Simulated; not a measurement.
# Co2B6V2, PBE: a self-consistent calculation at fixed positions

Program: an electronic-structure code (development build), plane waves with its own PAW datasets. The cell is disordered. It was generated, and needn't be a real material.

## Input

Lengths are in Å, energies in eV and positions fractional. Keys for the starting density, mixing and convergence are left out.

```yaml
crystal:
  lattice:
    - [4.695943, 0.4287, 0.674432]
    - [0.871712, 4.313532, -0.499472]
    - [-0.90943, -0.835252, 4.112105]
  atoms:
    - { symbol: Co, position: [0.669628, 0.247295, 0.022822] }
    - { symbol: Co, position: [0.707587, 0.922397, 0.313821] }
    - { symbol: B, position: [0.608121, 0.561785, 0.78932] }
    - { symbol: B, position: [0.405718, 0.555228, 0.442782] }
    - { symbol: V, position: [0.257011, 0.829961, 0.113977] }
    - { symbol: V, position: [0.074243, 0.067541, 0.680162] }
    - { symbol: B, position: [0.827065, 0.73787, 0.671459] }
    - { symbol: B, position: [0.069484, 0.376978, 0.407491] }
    - { symbol: B, position: [0.255382, 0.353398, 0.084991] }
    - { symbol: B, position: [0.416365, 0.267561, 0.631997] }
kpoints:
  mp_grid: { grid: [4, 5, 5], shift: [0.5, 0.0, 0.5] }
magnetization:
  spin_polarized: false
scf:
  occupations: { method: fermi_dirac }
  lower_state_search: "off"
hamiltonian:
  pseudopotentials: { kind: paw }
  xc: pbe
basis:
  ecutwfc: 420
```

## Result

- Free energy: -17007.9388 eV per cell, -1700.7939 eV per atom (its zero depends on the PAW datasets)
- Energy extrapolated to zero smearing: -17007.8297 eV per cell
- Valence electrons: 78
- k-points at the start of the run: 50
- Spin: not polarised

Electrons near each atom are the smooth valence density's integral over a sphere (radii in Å: Co 1.39, B 1.15, V 1.40). The spheres may overlap, only waves up to 11 Å⁻¹ are summed, and the values aren't ionic charges.

| Atom | Electrons |
|---|---|
| Co 1 | 17.83 |
| Co 2 | 17.48 |
| B 3 | 3.63 |
| B 4 | 3.54 |
| V 5 | 13.02 |
| V 6 | 13.23 |
| B 7 | 3.30 |
| B 8 | 3.32 |
| B 9 | 3.64 |
| B 10 | 3.58 |

Long-wave Fourier components of the smooth valence density, as its integral over the cell times exp(-iG·r), in electrons:

| h k l | d, Å | Re | Im |
|---|---|---|---|
| 1 0 0 | 4.592 | -4.56 | 9.83 |
| 0 0 1 | 4.039 | 8.25 | -10.3 |
| 0 1 0 | 4.033 | 20.2 | -4.47 |
| 1 1 0 | 3.496 | 13.5 | 6.22 |
| 0 1 -1 | 3.482 | -14.0 | -2.05 |
| 1 1 -1 | 3.120 | 4.98 | -4.93 |
| 1 0 -1 | 3.034 | -15.9 | -7.80 |
| 1 0 1 | 3.032 | -0.20 | 10.9 |
| 1 -1 0 | 2.712 | -2.89 | 3.10 |
| 1 -1 1 | 2.523 | -8.88 | -0.50 |
| 0 1 1 | 2.476 | 5.72 | -13.0 |
| 1 1 1 | 2.335 | 25.3 | 6.89 |
| 2 0 0 | 2.296 | -17.4 | -18.6 |
| 2 1 0 | 2.253 | -17.5 | -15.4 |

This state isn't known to be the ground state.
